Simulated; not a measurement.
# NPr3In, r2SCAN: a self-consistent calculation at fixed positions

Program: an electronic-structure code (development build), plane waves with its own PAW datasets. The cell is a known structure type with other elements put in, then strained and with its atoms displaced. It was generated, and needn't be a real material.

## Input

Lengths are in Å, energies in eV and positions fractional. Keys for the starting density, mixing and convergence are left out.

```yaml
crystal:
  lattice:
    - [4.626324, -0.041359, 0.11085]
    - [-0.041359, 4.938281, 0.095585]
    - [0.11085, 0.095585, 4.853222]
  atoms:
    - { symbol: "N", position: [0.53954, 0.490338, 0.526197] }
    - { symbol: Pr, position: [0.511106, 0.496891, 0.008243] }
    - { symbol: Pr, position: [0.993412, 0.520236, 0.49192] }
    - { symbol: Pr, position: [0.542323, 0.012751, 0.470853] }
    - { symbol: In, position: [0.000587, 0.995468, 0.959787] }
kpoints:
  mp_grid: { grid: [4, 4, 4], shift: [0.5, 0.0, 0.0] }
magnetization:
  spin_polarized: false
scf:
  occupations: { method: fermi_dirac }
  lower_state_search: standard
hamiltonian:
  pseudopotentials: { kind: paw }
  xc: r2scan
basis:
  ecutwfc: 500
```

## Result

- Free energy: -26843.6228 eV per cell, -5368.7246 eV per atom (its zero depends on the PAW datasets)
- Energy extrapolated to zero smearing: -26843.3452 eV per cell
- Valence electrons: 57
- k-points at the start of the run: 32
- Spin: not polarised

Electrons near each atom are the smooth valence density's integral over a sphere (radii in Å: N 1.02, Pr 1.40, In 1.40). The spheres may overlap, only waves up to 11 Å⁻¹ are summed, and the values aren't ionic charges.

| Atom | Electrons |
|---|---|
| N 1 | 5.02 |
| Pr 2 | 10.58 |
| Pr 3 | 10.74 |
| Pr 4 | 10.57 |
| In 5 | 11.62 |

Long-wave Fourier components of the smooth valence density, as its integral over the cell times exp(-iG·r), in electrons:

| h k l | d, Å | Re | Im |
|---|---|---|---|
| 0 1 0 | 4.935 | -3.08 | 0.28 |
| 0 0 1 | 4.846 | -3.19 | 0.73 |
| 1 0 0 | 4.622 | -2.45 | 4.35 |
| 0 1 1 | 3.528 | 5.39 | 1.03 |
| 1 0 1 | 3.427 | 5.14 | 0.20 |
| 1 -1 0 | 3.405 | 5.67 | -1.93 |
| 0 1 -1 | 3.391 | 5.54 | -0.95 |
| 1 1 0 | 3.342 | 5.98 | 1.88 |
| 1 0 -1 | 3.268 | 4.72 | -4.92 |
| 1 1 1 | 2.833 | 19.0 | 1.59 |
| 1 -1 1 | 2.796 | 18.7 | 3.43 |
| 1 -1 -1 | 2.776 | 17.9 | -2.84 |
| 1 1 -1 | 2.676 | 16.6 | -4.37 |
| 0 2 0 | 2.467 | 20.8 | -0.78 |

This state isn't known to be the ground state.
